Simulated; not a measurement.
# LuSi2Au2, r2SCAN: a self-consistent calculation at fixed positions

Program: an electronic-structure code (development build), plane waves with its own PAW datasets. The cell is a known structure type with other elements put in, at an estimated volume. It was generated, and needn't be a real material.

## Input

Lengths are in Å, energies in eV and positions fractional. Keys for the starting density, mixing and convergence are left out.

```yaml
crystal:
  lattice:
    - [0.0, 4.197784, 0.0]
    - [4.197784, 0.0, 0.0]
    - [2.098892, 2.098892, -4.970418]
  atoms:
    - { symbol: Lu, position: [0.0, 0.0, 0.0] }
    - { symbol: Si, position: [0.39, 0.39, 0.22] }
    - { symbol: Si, position: [0.61, 0.61, 0.78] }
    - { symbol: Au, position: [0.75, 0.25, 0.5] }
    - { symbol: Au, position: [0.25, 0.75, 0.5] }
kpoints:
  mp_grid: { grid: [5, 5, 4], shift: [0.0, 0.0, 0.0] }
magnetization:
  spin_polarized: false
scf:
  occupations: { method: cold, width: 0.0158 }
  lower_state_search: "off"
hamiltonian:
  pseudopotentials: { kind: paw }
  xc: r2scan
basis:
  ecutwfc: 500
```

## Result

- Free energy: -42351.2109 eV per cell, -8470.2422 eV per atom (its zero depends on the PAW datasets)
- Energy extrapolated to zero smearing: -42351.2107 eV per cell
- Valence electrons: 71
- k-points at the start of the run: 33
- Spin: not polarised

Electrons near each atom are the smooth valence density's integral over a sphere (radii in Å: Lu 1.40, Si 1.40, Au 1.40). The spheres may overlap, only waves up to 11 Å⁻¹ are summed, and the values aren't ionic charges.

| Atom | Electrons |
|---|---|
| Lu 1 | 22.76 |
| Si 2 | 3.81 |
| Si 3 | 3.81 |
| Au 4 | 18.15 |
| Au 5 | 18.15 |

Long-wave Fourier components of the smooth valence density, as its integral over the cell times exp(-iG·r), in electrons:

| h k l | d, Å | Re | Im |
|---|---|---|---|
| 0 0 1 | 4.970 | -9.28 | 0.00 |
| 0 1 0 | 3.867 | 16.5 | 0.00 |
| 0 1 1 | 3.867 | 16.5 | 0.00 |
| 1 0 0 | 3.867 | 16.5 | 0.00 |
| 1 0 1 | 3.867 | 16.5 | 0.00 |
| 1 1 1 | 2.968 | -4.15 | 0.00 |
| 1 -1 0 | 2.968 | -4.16 | 0.00 |
| 0 1 2 | 2.601 | 16.1 | 0.00 |
| 0 1 -1 | 2.601 | 16.1 | 0.00 |
| 1 0 2 | 2.601 | 16.1 | 0.00 |
| 1 0 -1 | 2.601 | 16.1 | 0.00 |
| 1 1 0 | 2.548 | 35.5 | 0.00 |
| 1 1 2 | 2.548 | 35.5 | 0.00 |
| 1 -1 1 | 2.548 | 35.5 | 0.00 |

This state isn't known to be the ground state.
